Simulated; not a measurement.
# Eu2H2O8Ge, LDA: a self-consistent calculation at fixed positions

Program: an electronic-structure code (development build), plane waves with its own PAW datasets. The cell is a crystal's, with a point defect. It was generated, and needn't be a real material.

## Input

Lengths are in Å, energies in eV and positions fractional. Keys for the starting density, mixing and convergence are left out.

```yaml
crystal:
  lattice:
    - [-3.642526, 3.584481, 3.166098]
    - [3.605056, -3.642099, 3.189087]
    - [3.659306, 3.658879, -3.231843]
  atoms:
    - { symbol: Eu, position: [0.980301, 0.014204, 0.001925] }
    - { symbol: Eu, position: [0.745335, 0.240525, 0.515671] }
    - { symbol: H, position: [0.489033, 0.48005, 0.020754] }
    - { symbol: H, position: [0.249802, 0.749484, 0.498133] }
    - { symbol: O, position: [0.528951, 0.338471, 0.230682] }
    - { symbol: O, position: [0.072883, 0.394056, 0.287773] }
    - { symbol: O, position: [0.098248, 0.287528, 0.827406] }
    - { symbol: O, position: [0.055399, 0.748656, 0.693481] }
    - { symbol: O, position: [0.210224, 0.895139, 0.325607] }
    - { symbol: O, position: [0.716572, 0.52154, 0.815902] }
    - { symbol: O, position: [0.629592, 0.914583, 0.690108] }
    - { symbol: O, position: [0.667667, 0.846297, 0.198425] }
    - { symbol: Ge, position: [0.813364, 0.434361, 0.079721] }
kpoints:
  mp_grid: { grid: [4, 4, 4], shift: [0.5, 0.0, 0.0] }
magnetization:
  spin_polarized: false
scf:
  occupations: { method: fermi_dirac, width: 0.1218 }
  lower_state_search: "off"
hamiltonian:
  pseudopotentials: { kind: paw }
  xc: lda
basis:
  ecutwfc: 420
```

## Result

- Free energy: -25801.8095 eV per cell, -1984.7546 eV per atom (its zero depends on the PAW datasets)
- Energy extrapolated to zero smearing: -25800.9292 eV per cell
- Valence electrons: 98
- k-points at the start of the run: 32
- Spin: not polarised

Electrons near each atom are the smooth valence density's integral over a sphere (radii in Å: Eu 1.40, H 0.66, O 0.95, Ge 1.40). The spheres may overlap, only waves up to 11 Å⁻¹ are summed, and the values aren't ionic charges.

| Atom | Electrons |
|---|---|
| Eu 1 | 14.98 |
| Eu 2 | 14.81 |
| H 3 | 0.38 |
| H 4 | 0.38 |
| O 5 | 5.48 |
| O 6 | 5.59 |
| O 7 | 5.46 |
| O 8 | 5.34 |
| O 9 | 5.40 |
| O 10 | 5.59 |
| O 11 | 5.45 |
| O 12 | 5.36 |
| Ge 13 | 13.30 |

Long-wave Fourier components of the smooth valence density, as its integral over the cell times exp(-iG·r), in electrons:

| h k l | d, Å | Re | Im |
|---|---|---|---|
| 0 0 1 | 5.140 | 9.82 | -5.31 |
| 1 -1 0 | 5.117 | -8.12 | -4.93 |
| 0 1 -1 | 4.820 | 2.66 | -1.60 |
| 1 0 -1 | 4.811 | 16.1 | -0.83 |
| 0 1 0 | 4.755 | 0.71 | -14.4 |
| 1 0 0 | 4.734 | 19.0 | 26.5 |
| 1 -1 -1 | 3.632 | 24.4 | -5.14 |
| 1 -1 1 | 3.621 | 17.6 | 0.65 |
| 1 1 -1 | 3.177 | 0.93 | -9.85 |
| 1 0 -2 | 2.917 | -5.94 | 8.69 |
| 0 1 -2 | 2.917 | 4.32 | -13.6 |
| 1 -2 1 | 2.896 | 9.76 | 2.07 |
| 2 -1 -1 | 2.890 | 8.87 | -0.86 |
| 1 -2 0 | 2.884 | 9.49 | 5.11 |

This state isn't known to be the ground state.
